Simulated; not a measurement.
# Fe6Pd2, r2SCAN: a self-consistent calculation at fixed positions

Program: an electronic-structure code (development build), plane waves with its own PAW datasets. The cell is strained, with displaced atoms. It was generated, and needn't be a real material.

## Input

Lengths are in Å, energies in eV and positions fractional. Keys for the starting density, mixing and convergence are left out.

```yaml
crystal:
  lattice:
    - [3.827275, -0.020786, -3.761444]
    - [0.016293, 3.696147, 0.037079]
    - [3.943937, 0.053371, 3.878106]
  atoms:
    - { symbol: Fe, position: [0.199416, 0.422024, 0.791015], spin: 4.0 }
    - { symbol: Fe, position: [0.746874, 0.472478, 0.263542], spin: 4.0 }
    - { symbol: Fe, position: [0.992491, 0.991435, 0.562439], spin: 4.0 }
    - { symbol: Fe, position: [0.543177, 0.004918, 0.984309], spin: 4.0 }
    - { symbol: Fe, position: [0.268192, 0.551128, 0.274207], spin: 4.0 }
    - { symbol: Fe, position: [0.782338, 0.510719, 0.791555], spin: 4.0 }
    - { symbol: Pd, position: [0.988469, 0.997844, 0.003765], spin: 1.0 }
    - { symbol: Pd, position: [0.560817, 0.955073, 0.456494], spin: 1.0 }
kpoints:
  mp_grid: { grid: [4, 5, 3], shift: [0.0, 0.0, 0.5] }
magnetization:
  spin_polarized: true
scf:
  occupations: { method: fermi_dirac, width: 0.0387 }
hamiltonian:
  pseudopotentials: { kind: paw }
  xc: r2scan
basis:
  ecutwfc: 500
```

## Result

- Free energy: -40883.7878 eV per cell, -5110.4735 eV per atom (its zero depends on the PAW datasets)
- Energy extrapolated to zero smearing: -40883.7748 eV per cell
- Valence electrons: 132
- k-points at the start of the run: 31
- Spin: collinear
- Total spin moment of the cell: about 18.6 μB

Electrons near each atom are the smooth valence density's integral over a sphere (radii in Å: Fe 1.40, Pd 1.40). The spheres may overlap, only waves up to 11 Å⁻¹ are summed, and the values aren't ionic charges. The spin moments are the program's own, from other spheres that don't overlap.

| Atom | Electrons | Spin moment, μB |
|---|---|---|
| Fe 1 | 15.84 | 2.95 |
| Fe 2 | 15.80 | 3.09 |
| Fe 3 | 15.77 | 3.00 |
| Fe 4 | 15.63 | 3.04 |
| Fe 5 | 15.39 | 3.18 |
| Fe 6 | 15.98 | 2.85 |
| Pd 7 | 17.84 | 0.44 |
| Pd 8 | 17.65 | 0.46 |

Long-wave Fourier components of the smooth valence density, as the integral over the cell of the density times exp(-iG·r), in electrons:

| h k l | d, Å | Re | Im |
|---|---|---|---|
| 0 0 1 | 5.530 | 5.55 | 1.58 |
| 1 0 0 | 5.365 | 7.01 | 12.0 |
| 1 0 1 | 3.884 | 4.29 | 15.0 |
| 1 0 -1 | 3.818 | 2.94 | -15.0 |
| 0 1 0 | 3.696 | 3.28 | 0.89 |
| 0 1 1 | 3.101 | 5.63 | -2.24 |
| 1 -1 0 | 3.055 | -0.90 | 10.5 |
| 0 1 -1 | 3.045 | -8.07 | -8.80 |
| 1 1 0 | 3.032 | -3.90 | 2.70 |
| 0 0 2 | 2.765 | -1.45 | 15.4 |
| 1 1 1 | 2.688 | -1.18 | -10.4 |
| 2 0 0 | 2.683 | -1.41 | -10.5 |
| 1 -1 -1 | 2.682 | -2.40 | -13.0 |
| 1 -1 1 | 2.667 | 0.37 | 5.35 |

This state isn't known to be the ground state.
